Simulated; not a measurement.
# Yb2Sn4Ni4, PBE: a self-consistent calculation at fixed positions

Program: an electronic-structure code (development build), plane waves with its own PAW datasets. The cell is a known structure type with other elements put in, at an estimated volume. It was generated, and needn't be a real material.

## Input

Lengths are in Å, energies in eV and positions fractional. Keys for the starting density, mixing and convergence are left out.

```yaml
crystal:
  lattice:
    - [4.37516911, 7.57801355, 0.0]
    - [-2.18758455, 3.78900677, 0.0]
    - [0.0, 0.0, 7.40082917]
  atoms:
    - { symbol: Yb, position: [0.0, 0.0, 0.0] }
    - { symbol: Yb, position: [0.5, 0.0, 0.0] }
    - { symbol: Sn, position: [0.166665, 0.33334, 0.2585] }
    - { symbol: Sn, position: [0.666665, 0.33334, 0.2585] }
    - { symbol: Sn, position: [0.333335, 0.66666, 0.7415] }
    - { symbol: Sn, position: [0.833335, 0.66666, 0.7415] }
    - { symbol: Ni, position: [0.166665, 0.33334, 0.6323] }
    - { symbol: Ni, position: [0.666665, 0.33334, 0.6323] }
    - { symbol: Ni, position: [0.333335, 0.66666, 0.3677] }
    - { symbol: Ni, position: [0.833335, 0.66666, 0.3677] }
kpoints:
  mp_grid: { grid: [3, 5, 3], shift: [0.5, 0.5, 0.5] }
magnetization:
  spin_polarized: true
scf:
  occupations: { method: fermi_dirac }
hamiltonian:
  pseudopotentials: { kind: paw }
  xc: pbe
basis:
  ecutwfc: 420
```

## Result

- Free energy: -75046.3732 eV per cell, -7504.6373 eV per atom (its zero depends on the PAW datasets)
- Energy extrapolated to zero smearing: -75046.1894 eV per cell
- Valence electrons: 176
- k-points at the start of the run: 23
- Spin: collinear, with every site's spin moment under 0.01 μB

Electrons near each atom are the smooth valence density's integral over a sphere (radii in Å: Yb 1.40, Sn 1.40, Ni 1.38). The spheres may overlap, only waves up to 11 Å⁻¹ are summed, and the values aren't ionic charges.

| Atom | Electrons |
|---|---|
| Yb 1 | 22.01 |
| Yb 2 | 22.01 |
| Sn 3 | 12.33 |
| Sn 4 | 12.33 |
| Sn 5 | 12.33 |
| Sn 6 | 12.33 |
| Ni 7 | 17.35 |
| Ni 8 | 17.35 |
| Ni 9 | 17.35 |
| Ni 10 | 17.35 |

Long-wave Fourier components of the smooth valence density, as its integral over the cell times exp(-iG·r), in electrons:

| h k l | d, Å | Re | Im |
|---|---|---|---|
| 0 0 1 | 7.401 | -4.55 | 0.00 |
| 2 0 0 | 3.789 | -12.4 | 0.00 |
| 0 1 0 | 3.789 | -12.4 | 0.00 |
| 2 1 0 | 3.789 | -12.4 | 0.00 |
| 0 0 2 | 3.700 | -6.95 | 0.00 |
| 2 0 1 | 3.373 | 60.8 | 0.00 |
| 2 0 -1 | 3.373 | 49.3 | 0.00 |
| 0 1 1 | 3.373 | 60.8 | 0.00 |
| 0 1 -1 | 3.373 | 49.3 | 0.00 |
| 2 1 1 | 3.373 | 49.3 | 0.00 |
| 2 1 -1 | 3.373 | 60.8 | 0.00 |
| 2 0 2 | 2.647 | 5.99 | 0.00 |
| 2 0 -2 | 2.647 | 88.4 | 0.00 |
| 0 1 2 | 2.647 | 5.98 | 0.00 |

This state isn't known to be the ground state.
